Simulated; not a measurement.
# CdBa2, PBE0: a self-consistent calculation at fixed positions

Program: an electronic-structure code (development build), plane waves with its own PAW datasets. The cell is strained, with displaced atoms. It was generated, and needn't be a real material.

## Input

Lengths are in Å, energies in eV and positions fractional. Keys for the starting density, mixing and convergence are left out.

```yaml
crystal:
  lattice:
    - [-0.02703, 4.333632, 0.036816]
    - [4.333755, -0.02703, -0.017632]
    - [2.184729, 2.087805, -7.439778]
  atoms:
    - { symbol: Cd, position: [0.000188, 0.002215, 0.004631] }
    - { symbol: Ba, position: [0.366623, 0.35653, 0.264061] }
    - { symbol: Ba, position: [0.60708, 0.603403, 0.748367] }
kpoints:
  mp_grid: { grid: [3, 3, 1], shift: [0, 0, 0] }
magnetization:
  spin_polarized: false
scf:
  occupations: { method: fermi_dirac }
hamiltonian:
  pseudopotentials: { kind: paw }
  xc: pbe0
basis:
  ecutwfc: 420
```

## Result

The hybrid ran on the mesh above. Its free energy and density were then corrected to a 4×4×3 mesh, by adding the change that a PBE run showed between the two meshes.

- Free energy: -20164.5577 eV per cell, -6721.5192 eV per atom (its zero depends on the PAW datasets)
- Valence electrons: 40
- k-points at the start of the run: 5
- Spin: not polarised

Electrons near each atom are the smooth valence density's integral over a sphere (radii in Å: Cd 1.40, Ba 1.40). The spheres may overlap, only waves up to 11 Å⁻¹ are summed, and the values aren't ionic charges.

| Atom | Electrons |
|---|---|
| Cd 1 | 18.72 |
| Ba 2 | 7.34 |
| Ba 3 | 7.34 |

Long-wave Fourier components of the smooth valence density, as its integral over the cell times exp(-iG·r), in electrons:

| h k l | d, Å | Re | Im |
|---|---|---|---|
| 0 0 1 | 7.448 | 17.9 | -0.51 |
| 1 0 0 | 4.180 | 8.29 | -0.66 |
| 0 1 1 | 4.170 | 9.01 | -1.31 |
| 0 1 0 | 4.152 | 8.49 | -1.18 |
| 1 0 1 | 4.141 | 9.16 | -0.78 |
| 0 0 2 | 3.724 | 6.03 | -0.17 |
| 1 0 -1 | 3.293 | 19.8 | 1.08 |
| 0 1 2 | 3.278 | 20.3 | -0.74 |
| 0 1 -1 | 3.252 | 19.7 | 1.13 |
| 1 0 2 | 3.237 | 20.2 | -0.81 |
| 1 -1 0 | 3.083 | 20.9 | -0.14 |
| 1 1 1 | 3.045 | 20.4 | 0.57 |
| 1 -1 -1 | 2.867 | 12.7 | 0.55 |
| 1 -1 1 | 2.831 | 12.3 | -0.17 |

This state isn't known to be the ground state.
